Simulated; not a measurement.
# Fe2C2O6, PBE: a self-consistent calculation at fixed positions

Program: an electronic-structure code (development build), plane waves with its own PAW datasets. The cell matches entry 9015685 of the Crystallography Open Database, at 1.003 times its volume per atom.

## Input

Lengths are in Å, energies in eV and positions fractional. Keys for the starting density, mixing and convergence are left out.

```yaml
crystal:
  lattice:
    - [2.17338813, 1.25481012, 4.16929208]
    - [-2.17338813, 1.25481012, 4.16929208]
    - [0.0, -2.50961023, 4.16929208]
  atoms:
    - { symbol: Fe, position: [0.0, 0.0, 0.0] }
    - { symbol: Fe, position: [0.5, 0.5, 0.5] }
    - { symbol: C, position: [0.25, 0.25, 0.25] }
    - { symbol: C, position: [0.75, 0.75, 0.75] }
    - { symbol: O, position: [0.5401, 0.9599, 0.25] }
    - { symbol: O, position: [0.25, 0.5401, 0.9599] }
    - { symbol: O, position: [0.9599, 0.25, 0.5401] }
    - { symbol: O, position: [0.4599, 0.0401, 0.75] }
    - { symbol: O, position: [0.75, 0.4599, 0.0401] }
    - { symbol: O, position: [0.0401, 0.75, 0.4599] }
kpoints:
  mp_grid: { grid: [5, 5, 5], shift: [0.0, 0.0, 0.0] }
magnetization:
  spin_polarized: false
scf:
  occupations: { method: fermi_dirac, width: 0.0314 }
hamiltonian:
  pseudopotentials: { kind: paw }
  xc: pbe
basis:
  ecutwfc: 420
```

## Result

- Free energy: -12860.7552 eV per cell, -1286.0755 eV per atom (its zero depends on the PAW datasets)
- Energy extrapolated to zero smearing: -12860.7552 eV per cell
- Valence electrons: 76
- k-points at the start of the run: 19
- Spin: not polarised

Electrons near each atom are the smooth valence density's integral over a sphere (radii in Å: Fe 1.40, C 1.06, O 0.95). The spheres may overlap, only waves up to 11 Å⁻¹ are summed, and the values aren't ionic charges.

| Atom | Electrons |
|---|---|
| Fe 1 | 17.61 |
| Fe 2 | 17.61 |
| C 3 | 6.34 |
| C 4 | 6.34 |
| O 5 | 6.14 |
| O 6 | 6.14 |
| O 7 | 6.14 |
| O 8 | 6.14 |
| O 9 | 6.14 |
| O 10 | 6.14 |

Long-wave Fourier components of the smooth valence density, as its integral over the cell times exp(-iG·r), in electrons:

| h k l | d, Å | Re | Im |
|---|---|---|---|
| 1 1 0 | 3.225 | 14.7 | 0.00 |
| 0 1 1 | 3.225 | 14.7 | 0.00 |
| 1 0 1 | 3.225 | 14.7 | 0.00 |
| 1 1 2 | 2.405 | 26.7 | 0.00 |
| 1 2 1 | 2.405 | 26.7 | 0.00 |
| 2 1 1 | 2.405 | 26.7 | 0.00 |
| 0 1 -1 | 2.173 | 11.7 | 0.00 |
| 1 0 -1 | 2.173 | 11.7 | 0.00 |
| 1 -1 0 | 2.173 | 11.7 | 0.00 |
| 2 2 2 | 2.085 | -4.07 | 0.00 |
| 0 1 2 | 1.927 | -14.0 | 0.00 |
| 1 0 2 | 1.927 | 14.0 | 0.00 |
| 1 2 0 | 1.927 | -14.0 | 0.00 |
| 2 1 0 | 1.927 | 14.0 | 0.00 |

This state isn't known to be the ground state.
